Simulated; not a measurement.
# Na3SO4FH, LC-ωPBE: a self-consistent calculation at fixed positions

Program: an electronic-structure code (development build), plane waves with its own PAW datasets. The cell is a crystal's, with a point defect. It was generated, and needn't be a real material.

## Input

Lengths are in Å, energies in eV and positions fractional. Keys for the starting density, mixing and convergence are left out.

```yaml
crystal:
  lattice:
    - [4.768135, -0.024227, -0.082335]
    - [-0.173989, 4.876521, 0.006638]
    - [-0.23124, -0.153312, 4.798885]
  atoms:
    - { symbol: Na, position: [0.503615, 0.508546, 0.00504] }
    - { symbol: Na, position: [0.008038, 0.50337, 0.511313] }
    - { symbol: Na, position: [0.483756, 0.009576, 0.496295] }
    - { symbol: S, position: [0.489976, 0.503654, 0.496716] }
    - { symbol: O, position: [0.317806, 0.316571, 0.32801] }
    - { symbol: O, position: [0.657204, 0.654123, 0.33035] }
    - { symbol: O, position: [0.314653, 0.662133, 0.660255] }
    - { symbol: O, position: [0.690968, 0.339288, 0.68101] }
    - { symbol: F, position: [0.001397, 0.994873, 0.002575] }
    - { symbol: H, position: [0.994143, 0.472813, 0.005017] }
kpoints:
  mp_grid: { grid: [2, 2, 2], shift: [0, 0, 0] }
magnetization:
  spin_polarized: false
scf:
  occupations: { method: fermi_dirac }
hamiltonian:
  pseudopotentials: { kind: paw }
  xc: lc_wpbe
basis:
  ecutwfc: 420
```

## Result

The hybrid ran on the mesh above. Its free energy and density were then corrected to a 4×4×4 mesh, by adding the change that a PBE run showed between the two meshes.

- Free energy: -8457.6991 eV per cell, -845.7699 eV per atom (its zero depends on the PAW datasets)
- Valence electrons: 65
- k-points at the start of the run: 8
- Spin: not polarised

Electrons near each atom are the smooth valence density's integral over a sphere (radii in Å: Na 1.40, S 1.32, O 0.95, F 0.96, H 0.66). The spheres may overlap, only waves up to 11 Å⁻¹ are summed, and the values aren't ionic charges.

| Atom | Electrons |
|---|---|
| Na 1 | 9.63 |
| Na 2 | 10.06 |
| Na 3 | 9.29 |
| S 4 | 11.55 |
| O 5 | 6.19 |
| O 6 | 6.25 |
| O 7 | 6.19 |
| O 8 | 6.01 |
| F 9 | 6.57 |
| H 10 | 0.49 |

Long-wave Fourier components of the smooth valence density, as the integral over the cell of the density times exp(-iG·r), in electrons:

| h k l | d, Å | Re | Im |
|---|---|---|---|
| 0 1 0 | 4.873 | -17.1 | -0.22 |
| 0 0 1 | 4.794 | -14.5 | -0.10 |
| 1 0 0 | 4.754 | -13.4 | -1.58 |
| 1 0 -1 | 3.494 | 7.33 | 0.28 |
| 1 -1 0 | 3.478 | 5.20 | -0.71 |
| 0 1 -1 | 3.473 | 6.03 | 1.17 |
| 0 1 1 | 3.365 | 5.49 | -0.43 |
| 1 1 0 | 3.333 | 5.43 | -1.25 |
| 1 0 1 | 3.269 | 5.52 | 3.60 |
| 1 -1 -1 | 2.851 | 20.4 | 13.3 |
| 1 1 -1 | 2.828 | 20.8 | -11.3 |
| 1 -1 1 | 2.781 | 20.3 | -12.4 |
| 1 1 1 | 2.653 | 19.3 | 10.2 |
| 0 2 0 | 2.437 | 17.5 | -1.97 |

This state isn't known to be the ground state.
